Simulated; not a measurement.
# LuPb2, RPBE with spin-orbit coupling: a self-consistent calculation at fixed positions

Program: an electronic-structure code (development build), plane waves with its own PAW datasets. The cell matches entry 1522501 of the Crystallography Open Database, at 0.992 times its volume per atom.

## Input

Lengths are in Å, energies in eV and positions fractional. Keys for the starting density, mixing and convergence are left out.

```yaml
crystal:
  lattice:
    - [-1.84835112, 1.84835112, 6.54336544]
    - [1.84835112, -1.84835112, 6.54336544]
    - [1.84835112, 1.84835112, -6.54336544]
  atoms:
    - { symbol: Lu, position: [0.0, 0.0, 0.0] }
    - { symbol: Pb, position: [0.333, 0.333, 0.0] }
    - { symbol: Pb, position: [0.667, 0.667, 0.0] }
kpoints:
  mp_grid: { grid: [5, 5, 7], shift: [0.0, 0.0, 0.0] }
magnetization:
  noncollinear: true
  spin_orbit: true
scf:
  occupations: { method: fermi_dirac, width: 0.0511 }
hamiltonian:
  pseudopotentials: { kind: paw_fr }
  xc: rpbe
basis:
  ecutwfc: 420
```

## Result

- Free energy: -38682.6473 eV per cell, -12894.2158 eV per atom (its zero depends on the PAW datasets)
- Energy extrapolated to zero smearing: -38682.6352 eV per cell
- Valence electrons: 53
- k-points at the start of the run: 54
- Spin: spinor wavefunctions, with every site's spin moment under 0.01 μB

Electrons near each atom are the smooth valence density's integral over a sphere (radii in Å: Lu 1.40, Pb 1.40). The spheres may overlap, only waves up to 11 Å⁻¹ are summed, and the values aren't ionic charges.

| Atom | Electrons |
|---|---|
| Lu 1 | 22.72 |
| Pb 2 | 12.04 |
| Pb 3 | 12.04 |

Long-wave Fourier components of the smooth valence density, as its integral over the cell times exp(-iG·r), in electrons:

| h k l | d, Å | Re | Im |
|---|---|---|---|
| 1 1 -1 | 6.543 | 10.5 | 0.00 |
| 1 0 -1 | 3.558 | 9.89 | 0.00 |
| 0 1 0 | 3.558 | 9.89 | 0.00 |
| 0 1 -1 | 3.558 | 9.89 | 0.00 |
| 1 0 0 | 3.558 | 9.89 | 0.00 |
| 2 2 -2 | 3.272 | 9.95 | 0.00 |
| 2 1 -2 | 2.820 | 30.5 | 0.00 |
| 1 2 -2 | 2.820 | 30.5 | 0.00 |
| 1 2 -1 | 2.820 | 30.5 | 0.00 |
| 2 1 -1 | 2.820 | 30.5 | 0.00 |
| 1 -1 0 | 2.614 | 28.4 | 0.00 |
| 0 0 1 | 2.614 | 28.4 | 0.00 |
| 1 1 -2 | 2.427 | 9.05 | 0.00 |
| 2 0 -1 | 2.427 | 9.05 | 0.00 |

This state isn't known to be the ground state.
